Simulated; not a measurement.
# Ga2Br6Cs2, r2SCAN with spin-orbit coupling: a self-consistent calculation at fixed positions

Program: an electronic-structure code (development build), plane waves with its own PAW datasets. The cell is a known structure type with other elements put in, at an estimated volume. It was generated, and needn't be a real material.

## Input

Lengths are in Å, energies in eV and positions fractional. Keys for the starting density, mixing and convergence are left out.

```yaml
crystal:
  lattice:
    - [0.0, 7.664084, 0.0]
    - [7.664084, 0.0, 0.0]
    - [3.832042, 3.832042, -5.584641]
  atoms:
    - { symbol: Ga, position: [0.0, 0.0, 0.0] }
    - { symbol: Ga, position: [0.5, 0.5, 0.0] }
    - { symbol: Br, position: [0.222, 0.222, 0.0] }
    - { symbol: Br, position: [0.222, 0.778, 0.0] }
    - { symbol: Br, position: [0.778, 0.778, 0.0] }
    - { symbol: Br, position: [0.778, 0.222, 0.0] }
    - { symbol: Br, position: [0.7122, 0.7122, 0.5756] }
    - { symbol: Br, position: [0.2878, 0.2878, 0.4244] }
    - { symbol: Cs, position: [0.75, 0.25, 0.5] }
    - { symbol: Cs, position: [0.25, 0.75, 0.5] }
kpoints:
  mp_grid: { grid: [3, 3, 3], shift: [0.0, 0.0, 0.5] }
magnetization:
  noncollinear: true
  spin_orbit: true
scf:
  occupations: { method: fermi_dirac }
hamiltonian:
  pseudopotentials: { kind: paw_fr }
  xc: r2scan
basis:
  ecutwfc: 500
```

## Result

- Free energy: -35670.0841 eV per cell, -3567.0084 eV per atom (its zero depends on the PAW datasets)
- Energy extrapolated to zero smearing: -35670.0592 eV per cell
- Valence electrons: 86
- k-points at the start of the run: 6
- Spin: spinor wavefunctions, with every site's spin moment under 0.01 μB

Electrons near each atom are the smooth valence density's integral over a sphere (radii in Å: Ga 1.40, Br 1.40, Cs 1.40). The spheres may overlap, only waves up to 11 Å⁻¹ are summed, and the values aren't ionic charges.

| Atom | Electrons |
|---|---|
| Ga 1 | 12.08 |
| Ga 2 | 11.93 |
| Br 3 | 6.15 |
| Br 4 | 6.15 |
| Br 5 | 6.15 |
| Br 6 | 6.15 |
| Br 7 | 6.16 |
| Br 8 | 6.16 |
| Cs 9 | 6.68 |
| Cs 10 | 6.68 |

Long-wave Fourier components of the smooth valence density, as its integral over the cell times exp(-iG·r), in electrons:

| h k l | d, Å | Re | Im |
|---|---|---|---|
| 0 1 0 | 6.319 | 1.30 | 0.00 |
| 0 1 1 | 6.319 | 1.30 | 0.00 |
| 1 0 0 | 6.319 | 1.30 | 0.00 |
| 1 0 1 | 6.319 | 1.30 | 0.00 |
| 0 0 1 | 5.585 | 22.3 | 0.00 |
| 1 1 1 | 5.419 | 21.7 | 0.00 |
| 1 -1 0 | 5.419 | 21.7 | 0.00 |
| 1 1 0 | 3.889 | 22.2 | 0.00 |
| 1 1 2 | 3.889 | 22.2 | 0.00 |
| 1 -1 1 | 3.889 | 22.2 | 0.00 |
| 1 -1 -1 | 3.889 | 22.2 | 0.00 |
| 0 2 1 | 3.832 | 21.7 | 0.00 |
| 2 0 1 | 3.832 | 21.7 | 0.00 |
| 0 1 2 | 3.349 | 7.02 | 0.00 |

This state isn't known to be the ground state.
